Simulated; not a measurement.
# Sc4Ge8Ni4, a composed functional: a self-consistent calculation at fixed positions

Program: an electronic-structure code (development build), plane waves with its own PAW datasets. The cell is a known structure type with other elements put in, then strained and with its atoms displaced. It was generated, and needn't be a real material.

## Input

Lengths are in Å, energies in eV and positions fractional. Keys for the starting density, mixing and convergence are left out.

```yaml
crystal:
  lattice:
    - [-0.017229, 8.298678, -0.114332]
    - [4.1134, -0.008376, 0.060387]
    - [1.931942, 4.252054, -7.801127]
  atoms:
    - { symbol: Sc, position: [0.816896, 0.290526, 0.380692] }
    - { symbol: Sc, position: [0.213546, 0.729494, 0.576975] }
    - { symbol: Sc, position: [0.758663, 0.502742, 0.993106] }
    - { symbol: Sc, position: [0.225397, 0.517885, 0.008121] }
    - { symbol: Ge, position: [0.929951, 0.906337, 0.159475] }
    - { symbol: Ge, position: [0.064757, 0.018958, 0.873644] }
    - { symbol: Ge, position: [0.478912, 0.331574, 0.375574] }
    - { symbol: Ge, position: [0.132756, 0.34977, 0.417307] }
    - { symbol: Ge, position: [0.51731, 0.628785, 0.61772] }
    - { symbol: Ge, position: [0.841375, 0.680981, 0.610608] }
    - { symbol: Ge, position: [0.580633, 0.073933, 0.827574] }
    - { symbol: Ge, position: [0.414242, 0.917647, 0.158523] }
    - { symbol: Ni, position: [0.399953, 0.141937, 0.706859] }
    - { symbol: Ni, position: [0.900034, 0.154263, 0.714727] }
    - { symbol: Ni, position: [0.603307, 0.857818, 0.292104] }
    - { symbol: Ni, position: [0.105767, 0.815148, 0.29061] }
kpoints:
  mp_grid: { grid: [3, 5, 3], shift: [0.5, 0.5, 0.0] }
magnetization:
  spin_polarized: false
scf:
  occupations: { method: gaussian, width: 0.2714 }
  lower_state_search: "off"
hamiltonian:
  pseudopotentials: { kind: paw }
  xc: { exchange: pbe, correlation: pbe }
basis:
  ecutwfc: 420
```

## Result

- Free energy: -66269.6035 eV per cell, -4141.8502 eV per atom (its zero depends on the PAW datasets)
- Energy extrapolated to zero smearing: -66269.4800 eV per cell
- Valence electrons: 228
- k-points at the start of the run: 23
- Spin: not polarised

Electrons near each atom are the smooth valence density's integral over a sphere (radii in Å: Sc 1.40, Ge 1.40, Ni 1.38). The spheres may overlap, only waves up to 11 Å⁻¹ are summed, and the values aren't ionic charges.

| Atom | Electrons |
|---|---|
| Sc 1 | 9.62 |
| Sc 2 | 9.61 |
| Sc 3 | 9.40 |
| Sc 4 | 9.41 |
| Ge 5 | 13.45 |
| Ge 6 | 13.29 |
| Ge 7 | 13.26 |
| Ge 8 | 13.39 |
| Ge 9 | 13.38 |
| Ge 10 | 13.12 |
| Ge 11 | 13.09 |
| Ge 12 | 13.06 |
| Ni 13 | 18.21 |
| Ni 14 | 17.97 |
| Ni 15 | 18.05 |
| Ni 16 | 18.24 |

Long-wave Fourier components of the smooth valence density, as its integral over the cell times exp(-iG·r), in electrons:

| h k l | d, Å | Re | Im |
|---|---|---|---|
| 0 0 1 | 7.769 | -24.3 | -1.77 |
| 1 0 1 | 7.403 | -0.44 | -1.66 |
| 1 0 0 | 7.237 | -0.64 | 0.27 |
| 1 0 2 | 4.449 | 13.6 | -4.44 |
| 1 0 -1 | 4.340 | 13.4 | 3.62 |
| 2 0 1 | 4.148 | -36.1 | -1.26 |
| 0 1 0 | 4.005 | 31.1 | 7.48 |
| 0 1 1 | 3.946 | 51.9 | 6.19 |
| 0 0 2 | 3.885 | -39.8 | 0.76 |
| 2 0 2 | 3.702 | 22.9 | -4.21 |
| 1 -1 0 | 3.689 | -0.12 | -3.93 |
| 1 1 1 | 3.679 | 11.7 | 1.19 |
| 2 0 0 | 3.618 | 31.3 | 0.73 |
| 1 -1 1 | 3.384 | -1.38 | 1.87 |

This state isn't known to be the ground state.
